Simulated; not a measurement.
# Ag2Se4Rb2, r2SCAN: a self-consistent calculation at fixed positions

Program: an electronic-structure code (development build), plane waves with its own PAW datasets. The cell is a known structure type with other elements put in, then strained and with its atoms displaced. It was generated, and needn't be a real material.

## Input

Lengths are in Å, energies in eV and positions fractional. Keys for the starting density, mixing and convergence are left out.

```yaml
crystal:
  lattice:
    - [-0.13801, 6.666715, 0.002604]
    - [6.471914, -0.13801, -0.030665]
    - [3.194625, 3.262003, -6.007863]
  atoms:
    - { symbol: Ag, position: [0.003177, 0.997079, 0.005862] }
    - { symbol: Ag, position: [0.758203, 0.246307, 0.495273] }
    - { symbol: Se, position: [0.369721, 0.384032, 0.761569] }
    - { symbol: Se, position: [0.601494, 0.123077, 0.251147] }
    - { symbol: Se, position: [0.868389, 0.855609, 0.756575] }
    - { symbol: Se, position: [0.146964, 0.633024, 0.251158] }
    - { symbol: Rb, position: [0.497698, 0.500401, 0.001439] }
    - { symbol: Rb, position: [0.247127, 0.750725, 0.506351] }
kpoints:
  mp_grid: { grid: [3, 3, 3], shift: [0.5, 0.0, 0.5] }
magnetization:
  spin_polarized: false
scf:
  occupations: { method: fermi_dirac, width: 0.0486 }
  lower_state_search: "off"
hamiltonian:
  pseudopotentials: { kind: paw }
  xc: r2scan
basis:
  ecutwfc: 500
```

## Result

- Free energy: -43671.5362 eV per cell, -5458.9420 eV per atom (its zero depends on the PAW datasets)
- Energy extrapolated to zero smearing: -43671.4789 eV per cell
- Valence electrons: 120
- k-points at the start of the run: 14
- Spin: not polarised

Electrons near each atom are the smooth valence density's integral over a sphere (radii in Å: Ag 1.40, Se 1.40, Rb 1.40). The spheres may overlap, only waves up to 11 Å⁻¹ are summed, and the values aren't ionic charges.

| Atom | Electrons |
|---|---|
| Ag 1 | 17.80 |
| Ag 2 | 17.79 |
| Se 3 | 14.93 |
| Se 4 | 14.94 |
| Se 5 | 14.94 |
| Se 6 | 14.94 |
| Rb 7 | 7.73 |
| Rb 8 | 7.72 |

Long-wave Fourier components of the smooth valence density, as its integral over the cell times exp(-iG·r), in electrons:

| h k l | d, Å | Re | Im |
|---|---|---|---|
| 0 0 1 | 5.994 | 1.44 | -0.96 |
| 1 0 0 | 5.824 | 7.84 | 6.54 |
| 1 0 1 | 5.822 | 6.28 | -8.31 |
| 0 1 1 | 5.714 | 7.05 | 6.84 |
| 0 1 0 | 5.670 | 9.00 | -7.11 |
| 1 -1 0 | 4.741 | 0.09 | 0.03 |
| 1 1 1 | 4.546 | -0.27 | -1.36 |
| 1 -1 -1 | 3.732 | 41.4 | -50.0 |
| 1 -1 1 | 3.705 | 39.9 | 47.1 |
| 1 1 2 | 3.633 | 36.7 | -49.1 |
| 1 1 0 | 3.611 | 37.0 | 47.7 |
| 1 0 -1 | 3.427 | 9.68 | -11.3 |
| 1 0 2 | 3.426 | 11.3 | 9.37 |
| 0 1 2 | 3.414 | 11.7 | -12.1 |

This state isn't known to be the ground state.
